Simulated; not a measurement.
# KNbSe2, LDA: a self-consistent calculation at fixed positions

Program: an electronic-structure code (development build), plane waves with its own PAW datasets. The cell is a known structure type with other elements put in, at an estimated volume. It was generated, and needn't be a real material.

## Input

Lengths are in Å, energies in eV and positions fractional. Keys for the starting density, mixing and convergence are left out.

```yaml
crystal:
  lattice:
    - [4.124076, 0.0, 0.0]
    - [-2.062038, 3.571555, 0.0]
    - [-2.062038, 1.190515, 7.154719]
  atoms:
    - { symbol: K, position: [0.5, 0.5, 0.5] }
    - { symbol: Nb, position: [0.0, 0.0, 0.0] }
    - { symbol: Se, position: [0.26, 0.74, 0.78] }
    - { symbol: Se, position: [0.74, 0.26, 0.22] }
kpoints:
  mp_grid: { grid: [5, 5, 3], shift: [0.0, 0.0, 0.0] }
magnetization:
  spin_polarized: false
scf:
  occupations: { method: tetrahedron }
  lower_state_search: "off"
hamiltonian:
  pseudopotentials: { kind: paw }
  xc: lda
basis:
  ecutwfc: 420
```

## Result

- Free energy: -16707.9427 eV per cell, -4176.9857 eV per atom (its zero depends on the PAW datasets)
- Valence electrons: 54
- k-points at the start of the run: 24
- Spin: not polarised

Electrons near each atom are the smooth valence density's integral over a sphere (radii in Å: K 1.40, Nb 1.40, Se 1.40). The spheres may overlap, only waves up to 11 Å⁻¹ are summed, and the values aren't ionic charges.

| Atom | Electrons |
|---|---|
| K 1 | 7.93 |
| Nb 2 | 10.91 |
| Se 3 | 14.99 |
| Se 4 | 14.99 |

Long-wave Fourier components of the smooth valence density, as the integral over the cell of the density times exp(-iG·r), in electrons:

| h k l | d, Å | Re | Im |
|---|---|---|---|
| 0 0 1 | 7.155 | 9.02 | 0.00 |
| 0 0 2 | 3.577 | -8.85 | 0.00 |
| 0 1 0 | 3.523 | 0.60 | 0.00 |
| 1 0 0 | 3.523 | 0.60 | 0.00 |
| 1 -1 -1 | 3.523 | 0.60 | 0.00 |
| 0 1 1 | 3.389 | -10.1 | 0.00 |
| 1 0 -1 | 3.389 | -10.1 | 0.00 |
| 1 -1 0 | 3.389 | -10.1 | 0.00 |
| 0 1 -1 | 2.973 | 32.6 | 0.00 |
| 1 0 1 | 2.973 | 32.6 | 0.00 |
| 1 -1 -2 | 2.973 | 32.6 | 0.00 |
| 0 1 2 | 2.746 | -4.91 | 0.00 |
| 1 0 -2 | 2.746 | -4.91 | 0.00 |
| 1 -1 1 | 2.746 | -4.91 | 0.00 |

This state isn't known to be the ground state.
